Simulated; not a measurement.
# YRu2Si2, PBE0: a self-consistent calculation at fixed positions

Program: an electronic-structure code (development build), plane waves with its own PAW datasets. The cell is strained, with displaced atoms. It was generated, and needn't be a real material.

## Input

Lengths are in Å, energies in eV and positions fractional. Keys for the starting density, mixing and convergence are left out.

```yaml
crystal:
  lattice:
    - [-0.000166, 4.170262, 1.8e-05]
    - [4.181056, -0.000166, 0.000713]
    - [2.089627, 2.085027, -4.783321]
  atoms:
    - { symbol: "Y", position: [0.99441, 0.992856, 0.004669] }
    - { symbol: Ru, position: [0.762108, 0.260156, 0.512707], spin: 2.0 }
    - { symbol: Ru, position: [0.261564, 0.753476, 0.514118], spin: 2.0 }
    - { symbol: Si, position: [0.387019, 0.364441, 0.251905] }
    - { symbol: Si, position: [0.609281, 0.61309, 0.749304] }
kpoints:
  mp_grid: { grid: [3, 3, 2], shift: [0, 0, 0] }
magnetization:
  spin_polarized: true
scf:
  occupations: { method: fermi_dirac }
hamiltonian:
  pseudopotentials: { kind: paw }
  xc: pbe0
basis:
  ecutwfc: 420
```

## Result

The hybrid ran on the mesh above. Its free energy and density were then corrected to a 5×5×4 mesh, by adding the change that a PBE run showed between the two meshes.

- Free energy: -16888.3337 eV per cell, -3377.6667 eV per atom (its zero depends on the PAW datasets)
- Valence electrons: 51
- k-points at the start of the run: 10
- Spin: collinear, with every site's spin moment under 0.01 μB

Electrons near each atom are the smooth valence density's integral over a sphere (radii in Å: Y 1.40, Ru 1.40, Si 1.40). The spheres may overlap, only waves up to 11 Å⁻¹ are summed, and the values aren't ionic charges.

| Atom | Electrons |
|---|---|
| Y 1 | 8.79 |
| Ru 2 | 15.47 |
| Ru 3 | 15.49 |
| Si 4 | 3.85 |
| Si 5 | 4.10 |

Long-wave Fourier components of the smooth valence density, as its integral over the cell times exp(-iG·r), in electrons:

| h k l | d, Å | Re | Im |
|---|---|---|---|
| 0 0 1 | 4.784 | -18.3 | 1.99 |
| 0 1 0 | 3.832 | 3.54 | 0.14 |
| 0 1 1 | 3.831 | 4.46 | -0.12 |
| 1 0 0 | 3.823 | 3.85 | 0.21 |
| 1 0 1 | 3.823 | 4.38 | 0.01 |
| 1 -1 0 | 2.953 | -11.9 | 0.43 |
| 1 1 1 | 2.953 | -11.6 | 4.33 |
| 0 1 -1 | 2.536 | 5.42 | 0.40 |
| 0 1 2 | 2.535 | 4.82 | 0.04 |
| 1 0 -1 | 2.533 | 4.84 | 0.29 |
| 1 0 2 | 2.533 | 4.95 | -0.06 |
| 1 -1 1 | 2.513 | 19.9 | -2.00 |
| 1 1 0 | 2.513 | 20.1 | -1.58 |
| 1 -1 -1 | 2.512 | 20.2 | 0.92 |

This state isn't known to be the ground state.
